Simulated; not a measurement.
# Cu6Se4K2, r2SCAN: a self-consistent calculation at fixed positions

Program: an electronic-structure code (development build), plane waves with its own PAW datasets. The cell is a known structure type with other elements put in, at an estimated volume. It was generated, and needn't be a real material.

## Input

Lengths are in Å, energies in eV and positions fractional. Keys for the starting density, mixing and convergence are left out.

```yaml
crystal:
  lattice:
    - [0.0, 4.040068, 0.0]
    - [7.562585, -2.020034, 0.0]
    - [3.340335, 0.0, -7.682261]
  atoms:
    - { symbol: Cu, position: [0.0606, 0.1212, 0.5979] }
    - { symbol: Cu, position: [0.9394, 0.8788, 0.4021] }
    - { symbol: Se, position: [0.1953, 0.3906, 0.3153] }
    - { symbol: Se, position: [0.8047, 0.6094, 0.6847] }
    - { symbol: Cu, position: [0.6884, 0.3768, 0.5735] }
    - { symbol: Cu, position: [0.3116, 0.6232, 0.4265] }
    - { symbol: K, position: [0.1346, 0.2692, 0.9567] }
    - { symbol: K, position: [0.8654, 0.7308, 0.0433] }
    - { symbol: Cu, position: [0.5964, 0.1928, 0.3564] }
    - { symbol: Cu, position: [0.4036, 0.8072, 0.6436] }
    - { symbol: Se, position: [0.5204, 0.0408, 0.7605] }
    - { symbol: Se, position: [0.4796, 0.9592, 0.2395] }
kpoints:
  mp_grid: { grid: [5, 3, 3], shift: [0.0, 0.0, 0.0] }
magnetization:
  spin_polarized: false
scf:
  occupations: { method: fermi_dirac }
  lower_state_search: "off"
hamiltonian:
  pseudopotentials: { kind: paw }
  xc: r2scan
basis:
  ecutwfc: 500
```

## Result

- Free energy: -64790.8268 eV per cell, -5399.2356 eV per atom (its zero depends on the PAW datasets)
- Energy extrapolated to zero smearing: -64790.8240 eV per cell
- Valence electrons: 196
- k-points at the start of the run: 23
- Spin: not polarised

Electrons near each atom are the smooth valence density's integral over a sphere (radii in Å: Cu 1.40, Se 1.40, K 1.40). The spheres may overlap, only waves up to 11 Å⁻¹ are summed, and the values aren't ionic charges.

| Atom | Electrons |
|---|---|
| Cu 1 | 18.67 |
| Cu 2 | 18.67 |
| Se 3 | 15.23 |
| Se 4 | 15.23 |
| Cu 5 | 18.60 |
| Cu 6 | 18.60 |
| K 7 | 7.84 |
| K 8 | 7.84 |
| Cu 9 | 18.60 |
| Cu 10 | 18.60 |
| Se 11 | 15.29 |
| Se 12 | 15.29 |

Long-wave Fourier components of the smooth valence density, as its integral over the cell times exp(-iG·r), in electrons:

| h k l | d, Å | Re | Im |
|---|---|---|---|
| 0 0 1 | 7.682 | -79.1 | 0.00 |
| 0 1 0 | 6.935 | 16.9 | 0.00 |
| 0 1 1 | 6.628 | -3.29 | 0.00 |
| 0 1 -1 | 4.356 | 8.75 | 0.00 |
| 0 1 2 | 4.130 | -11.7 | 0.00 |
| 1 0 0 | 3.879 | -17.1 | 0.00 |
| 1 -1 0 | 3.879 | -17.1 | 0.00 |
| 0 0 2 | 3.841 | -9.14 | 0.00 |
| 0 2 1 | 3.775 | 22.6 | 0.00 |
| 1 0 1 | 3.629 | -8.60 | 0.00 |
| 1 -1 -1 | 3.629 | -8.60 | 0.00 |
| 0 2 0 | 3.468 | -6.65 | 0.00 |
| 1 0 -1 | 3.317 | 18.2 | 0.00 |
| 1 -1 1 | 3.317 | 18.2 | 0.00 |

This state isn't known to be the ground state.
